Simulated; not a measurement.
# Ni2Te2, r2SCAN: a self-consistent calculation at fixed positions

Program: an electronic-structure code (development build), plane waves with its own PAW datasets. The cell is a known structure type with other elements put in, at an estimated volume. It was generated, and needn't be a real material.

## Input

Lengths are in Å, energies in eV and positions fractional. Keys for the starting density, mixing and convergence are left out.

```yaml
crystal:
  lattice:
    - [5.71404583, 2.85702292, 2.85702292]
    - [2.85702292, 5.71404583, 2.85702292]
    - [2.85702292, 2.85702292, 5.71404583]
  atoms:
    - { symbol: Ni, position: [0.0, 0.0, 0.0], spin: 2.0 }
    - { symbol: Ni, position: [0.5, 0.5, 0.5], spin: -2.0 }
    - { symbol: Te, position: [0.25, 0.25, 0.25] }
    - { symbol: Te, position: [0.75, 0.75, 0.75] }
kpoints:
  mp_grid: { grid: [5, 5, 5], shift: [0.0, 0.0, 0.0] }
magnetization:
  spin_polarized: true
scf:
  occupations: { method: fermi_dirac, width: 0.0109 }
hamiltonian:
  pseudopotentials: { kind: paw }
  xc: r2scan
basis:
  ecutwfc: 500
```

## Result

- Free energy: -25679.9138 eV per cell, -6419.9784 eV per atom (its zero depends on the PAW datasets)
- Energy extrapolated to zero smearing: -25679.9133 eV per cell
- Valence electrons: 68
- k-points at the start of the run: 19
- Spin: collinear
- Total spin moment of the cell: about 0.0 μB

Electrons near each atom are the smooth valence density's integral over a sphere (radii in Å: Ni 1.38, Te 1.40). The spheres may overlap, only waves up to 11 Å⁻¹ are summed, and the values aren't ionic charges. The spin moments are the program's own, from other spheres that don't overlap.

| Atom | Electrons | Spin moment, μB |
|---|---|---|
| Ni 1 | 17.11 | 1.15 |
| Ni 2 | 17.11 | -1.15 |
| Te 3 | 14.03 | 0.00 |
| Te 4 | 14.03 | 0.00 |

Long-wave Fourier components of the smooth valence density, as the integral over the cell of the density times exp(-iG·r), in electrons:

| h k l | d, Å | Re | Im |
|---|---|---|---|
| 2 2 2 | 3.299 | 7.95 | 0.00 |
| 1 0 1 | 3.299 | 7.94 | 0.00 |
| 0 1 1 | 3.299 | 7.94 | 0.00 |
| 1 1 0 | 3.299 | 7.94 | 0.00 |
| 2 1 1 | 2.857 | 44.3 | 0.00 |
| 1 1 2 | 2.857 | 44.3 | 0.00 |
| 1 2 1 | 2.857 | 44.3 | 0.00 |
| 3 2 3 | 2.020 | 33.3 | 0.00 |
| 3 3 2 | 2.020 | 33.3 | 0.00 |
| 2 3 3 | 2.020 | 33.3 | 0.00 |
| 0 1 -1 | 2.020 | 33.3 | 0.00 |
| 1 0 -1 | 2.020 | 33.3 | 0.00 |
| 1 -1 0 | 2.020 | 33.3 | 0.00 |
| 3 3 4 | 1.723 | 8.81 | 0.00 |

This state isn't known to be the ground state.
